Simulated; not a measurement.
# Li2Be2B2O6, a composed functional: a self-consistent calculation at fixed positions

Program: an electronic-structure code (development build), plane waves with its own PAW datasets. The cell is strained, with displaced atoms. It was generated, and needn't be a real material.

## Input

Lengths are in Å, energies in eV and positions fractional. Keys for the starting density, mixing and convergence are left out.

```yaml
crystal:
  lattice:
    - [4.723395, 0.052974, -0.004944]
    - [2.365132, 4.167786, 0.019592]
    - [1.870003, 1.557087, 5.519906]
  atoms:
    - { symbol: Li, position: [0.752176, 0.11774, 0.158031] }
    - { symbol: Li, position: [0.259484, 0.873775, 0.836531] }
    - { symbol: Be, position: [0.351472, 0.740682, 0.339822] }
    - { symbol: Be, position: [0.627363, 0.299753, 0.656593] }
    - { symbol: B, position: [0.077445, 0.405223, 0.272276] }
    - { symbol: B, position: [0.93707, 0.594876, 0.734115] }
    - { symbol: O, position: [0.124164, 0.703128, 0.205043] }
    - { symbol: O, position: [0.866001, 0.306562, 0.804822] }
    - { symbol: O, position: [0.325547, 0.095232, 0.26298] }
    - { symbol: O, position: [0.659635, 0.890181, 0.739854] }
    - { symbol: O, position: [0.247866, 0.588858, 0.656044] }
    - { symbol: O, position: [0.74807, 0.427802, 0.327514] }
kpoints:
  mp_grid: { grid: [5, 5, 3], shift: [0.5, 0.5, 0.5] }
magnetization:
  spin_polarized: false
scf:
  occupations: { method: fermi_dirac }
  lower_state_search: "off"
hamiltonian:
  pseudopotentials: { kind: paw }
  xc: { exchange: { rpw86: 0.34, slater: 0.66 }, correlation: pbe }
basis:
  ecutwfc: 420
```

## Result

- Free energy: -4231.1540 eV per cell, -352.5962 eV per atom (its zero depends on the PAW datasets)
- Energy extrapolated to zero smearing: -4231.1540 eV per cell
- Valence electrons: 52
- k-points at the start of the run: 38
- Spin: not polarised

Electrons near each atom are the smooth valence density's integral over a sphere (radii in Å: Li 1.40, Be 1.31, B 1.15, O 0.95). The spheres may overlap, only waves up to 11 Å⁻¹ are summed, and the values aren't ionic charges.

| Atom | Electrons |
|---|---|
| Li 1 | 3.66 |
| Li 2 | 3.69 |
| Be 3 | 4.27 |
| Be 4 | 3.59 |
| B 5 | 4.88 |
| B 6 | 5.02 |
| O 7 | 5.85 |
| O 8 | 5.83 |
| O 9 | 5.93 |
| O 10 | 5.86 |
| O 11 | 5.93 |
| O 12 | 5.85 |

Long-wave Fourier components of the smooth valence density, as its integral over the cell times exp(-iG·r), in electrons:

| h k l | d, Å | Re | Im |
|---|---|---|---|
| 0 0 1 | 5.514 | -2.36 | -0.38 |
| 1 0 0 | 4.036 | 3.71 | -0.18 |
| 0 1 0 | 3.984 | -3.84 | 1.10 |
| 1 1 1 | 3.938 | -0.80 | -0.63 |
| 1 1 0 | 3.780 | 1.51 | -1.07 |
| 0 1 1 | 3.752 | 0.93 | -0.91 |
| 1 0 1 | 3.518 | -3.01 | 0.25 |
| 1 0 -1 | 3.046 | 7.09 | 1.48 |
| 0 1 -1 | 2.877 | 7.86 | -0.37 |
| 1 1 2 | 2.831 | 17.8 | 0.72 |
| 0 0 2 | 2.757 | -23.2 | 0.18 |
| 1 1 -1 | 2.661 | 1.69 | -0.18 |
| 0 1 2 | 2.627 | 5.63 | -0.62 |
| 1 0 2 | 2.455 | -7.27 | -0.25 |

This state isn't known to be the ground state.
